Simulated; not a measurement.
# B4Be8O12F4, r2SCAN: a self-consistent calculation at fixed positions

Program: an electronic-structure code (development build), plane waves with its own PAW datasets. The cell is disordered. It was generated, and needn't be a real material.

## Input

Lengths are in Å, energies in eV and positions fractional. Keys for the starting density, mixing and convergence are left out.

```yaml
crystal:
  lattice:
    - [7.772689, -1.076163, -0.1239]
    - [1.055971, 5.511581, -0.078737]
    - [-0.710148, 0.199982, 7.064504]
  atoms:
    - { symbol: B, position: [0.568856, 0.120657, 0.290042] }
    - { symbol: B, position: [0.780173, 0.874898, 0.847891] }
    - { symbol: B, position: [0.659412, 0.384826, 0.070306] }
    - { symbol: B, position: [0.671685, 0.502083, 0.759021] }
    - { symbol: Be, position: [0.92431, 0.265208, 0.896605] }
    - { symbol: Be, position: [0.771729, 0.151685, 0.578327] }
    - { symbol: Be, position: [0.534742, 0.864298, 0.605401] }
    - { symbol: Be, position: [0.503799, 0.77311, 0.951873] }
    - { symbol: Be, position: [0.232418, 0.79034, 0.230023] }
    - { symbol: Be, position: [0.527361, 0.631627, 0.297112] }
    - { symbol: Be, position: [0.899656, 0.187169, 0.268281] }
    - { symbol: Be, position: [0.812293, 0.7559, 0.212039] }
    - { symbol: O, position: [0.004647, 0.930279, 0.051158] }
    - { symbol: O, position: [0.052569, 0.613233, 0.409218] }
    - { symbol: O, position: [0.220154, 0.134535, 0.04958] }
    - { symbol: O, position: [0.119508, 0.164704, 0.514371] }
    - { symbol: O, position: [0.774003, 0.575829, 0.492352] }
    - { symbol: O, position: [0.300992, 0.45351, 0.412849] }
    - { symbol: O, position: [0.995481, 0.439944, 0.63677] }
    - { symbol: O, position: [0.487672, 0.274642, 0.595388] }
    - { symbol: O, position: [0.253635, 0.492629, 0.999336] }
    - { symbol: O, position: [0.03477, 0.495399, 0.138578] }
    - { symbol: O, position: [0.248146, 0.787458, 0.561294] }
    - { symbol: O, position: [0.022128, 0.647042, 0.872435] }
    - { symbol: F, position: [0.277864, 0.280913, 0.772258] }
    - { symbol: F, position: [0.338491, 0.079779, 0.415078] }
    - { symbol: F, position: [0.575016, 0.141511, 0.850805] }
    - { symbol: F, position: [0.253746, 0.943888, 0.815842] }
kpoints:
  mp_grid: { grid: [3, 3, 3], shift: [0.5, 0.5, 0.5] }
magnetization:
  spin_polarized: false
scf:
  occupations: { method: fermi_dirac, width: 0.1317 }
  lower_state_search: "off"
hamiltonian:
  pseudopotentials: { kind: paw }
  xc: r2scan
basis:
  ecutwfc: 500
```

## Result

- Free energy: -11359.9759 eV per cell, -405.7134 eV per atom (its zero depends on the PAW datasets)
- Energy extrapolated to zero smearing: -11359.5269 eV per cell
- Valence electrons: 128
- k-points at the start of the run: 14
- Spin: not polarised

Electrons near each atom are the smooth valence density's integral over a sphere (radii in Å: B 1.15, Be 1.31, O 0.95, F 0.96). The spheres may overlap, only waves up to 11 Å⁻¹ are summed, and the values aren't ionic charges.

| Atom | Electrons |
|---|---|
| B 1 | 2.00 |
| B 2 | 2.11 |
| B 3 | 2.14 |
| B 4 | 2.10 |
| Be 5 | 1.23 |
| Be 6 | 1.29 |
| Be 7 | 1.23 |
| Be 8 | 1.16 |
| Be 9 | 1.14 |
| Be 10 | 1.33 |
| Be 11 | 1.21 |
| Be 12 | 1.19 |
| O 13 | 5.40 |
| O 14 | 5.25 |
| O 15 | 5.22 |
| O 16 | 5.20 |
| O 17 | 5.37 |
| O 18 | 5.20 |
| O 19 | 5.21 |
| O 20 | 5.29 |
| O 21 | 5.19 |
| O 22 | 5.33 |
| O 23 | 5.22 |
| O 24 | 5.22 |
| F 25 | 6.48 |
| F 26 | 6.61 |
| F 27 | 6.64 |
| F 28 | 6.51 |

Long-wave Fourier components of the smooth valence density, as the integral over the cell of the density times exp(-iG·r), in electrons:

| h k l | d, Å | Re | Im |
|---|---|---|---|
| 1 0 0 | 7.782 | 10.3 | -29.5 |
| 0 0 1 | 7.053 | -5.44 | 13.2 |
| 0 1 0 | 5.605 | -6.33 | -11.8 |
| 1 0 -1 | 5.564 | 4.10 | 8.37 |
| 1 0 1 | 4.943 | 8.02 | -3.23 |
| 1 1 0 | 4.664 | -20.1 | 8.69 |
| 1 -1 0 | 4.441 | -5.67 | -21.5 |
| 0 1 1 | 4.390 | 12.9 | 6.63 |
| 0 1 -1 | 4.386 | 1.66 | -2.01 |
| 1 1 -1 | 4.022 | 5.80 | 10.7 |
| 2 0 0 | 3.891 | -7.45 | -7.56 |
| 1 -1 -1 | 3.879 | -4.49 | 7.20 |
| 1 1 1 | 3.770 | 4.56 | 7.17 |
| 1 -1 1 | 3.647 | 10.2 | 1.80 |

This state isn't known to be the ground state.
